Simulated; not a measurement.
# Ga4Zr, a composed functional: a self-consistent calculation at fixed positions

Program: an electronic-structure code (development build), plane waves with its own PAW datasets. The cell is a known structure type with other elements put in, at an estimated volume. It was generated, and needn't be a real material.

## Input

Lengths are in Å, energies in eV and positions fractional. Keys for the starting density, mixing and convergence are left out.

```yaml
crystal:
  lattice:
    - [0.0, 4.279027, 0.0]
    - [4.279027, 0.0, 0.0]
    - [2.139513, 2.139513, -5.07196]
  atoms:
    - { symbol: Ga, position: [0.75, 0.25, 0.5] }
    - { symbol: Ga, position: [0.25, 0.75, 0.5] }
    - { symbol: Ga, position: [0.377, 0.377, 0.246] }
    - { symbol: Ga, position: [0.623, 0.623, 0.754] }
    - { symbol: Zr, position: [0.0, 0.0, 0.0] }
kpoints:
  mp_grid: { grid: [3, 3, 2], shift: [0, 0, 0] }
magnetization:
  spin_polarized: false
scf:
  occupations: { method: gaussian, width: 0.0675 }
hamiltonian:
  pseudopotentials: { kind: paw }
  xc: { preset: r2scan0, exx: 0.135 }
basis:
  ecutwfc: 500
```

## Result

The hybrid ran on the mesh above. Its free energy and density were then corrected to a 5×5×4 mesh, by adding the change that an r2SCAN run showed between the two meshes.

- Free energy: -19352.8603 eV per cell, -3870.5721 eV per atom (its zero depends on the PAW datasets)
- Valence electrons: 64
- k-points at the start of the run: 8
- Spin: not polarised

Electrons near each atom are the smooth valence density's integral over a sphere (radii in Å: Ga 1.40, Zr 1.40). The spheres may overlap, only waves up to 11 Å⁻¹ are summed, and the values aren't ionic charges.

| Atom | Electrons |
|---|---|
| Ga 1 | 12.24 |
| Ga 2 | 12.24 |
| Ga 3 | 12.36 |
| Ga 4 | 12.36 |
| Zr 5 | 9.70 |

Long-wave Fourier components of the smooth valence density, as its integral over the cell times exp(-iG·r), in electrons:

| h k l | d, Å | Re | Im |
|---|---|---|---|
| 0 0 1 | 5.072 | -12.9 | 0.00 |
| 0 1 1 | 3.943 | -7.26 | 0.00 |
| 1 0 1 | 3.943 | -7.26 | 0.00 |
| 0 1 0 | 3.943 | -7.26 | 0.00 |
| 1 0 0 | 3.943 | -7.26 | 0.00 |
| 1 1 1 | 3.026 | 5.86 | 0.00 |
| 1 -1 0 | 3.026 | 5.83 | 0.00 |
| 0 1 2 | 2.653 | 16.5 | 0.00 |
| 0 1 -1 | 2.653 | 16.4 | 0.00 |
| 1 0 2 | 2.653 | 16.5 | 0.00 |
| 1 0 -1 | 2.653 | 16.4 | 0.00 |
| 1 1 0 | 2.599 | 21.9 | 0.00 |
| 1 1 2 | 2.599 | 21.9 | 0.00 |
| 1 -1 1 | 2.599 | 21.9 | 0.00 |

This state isn't known to be the ground state.
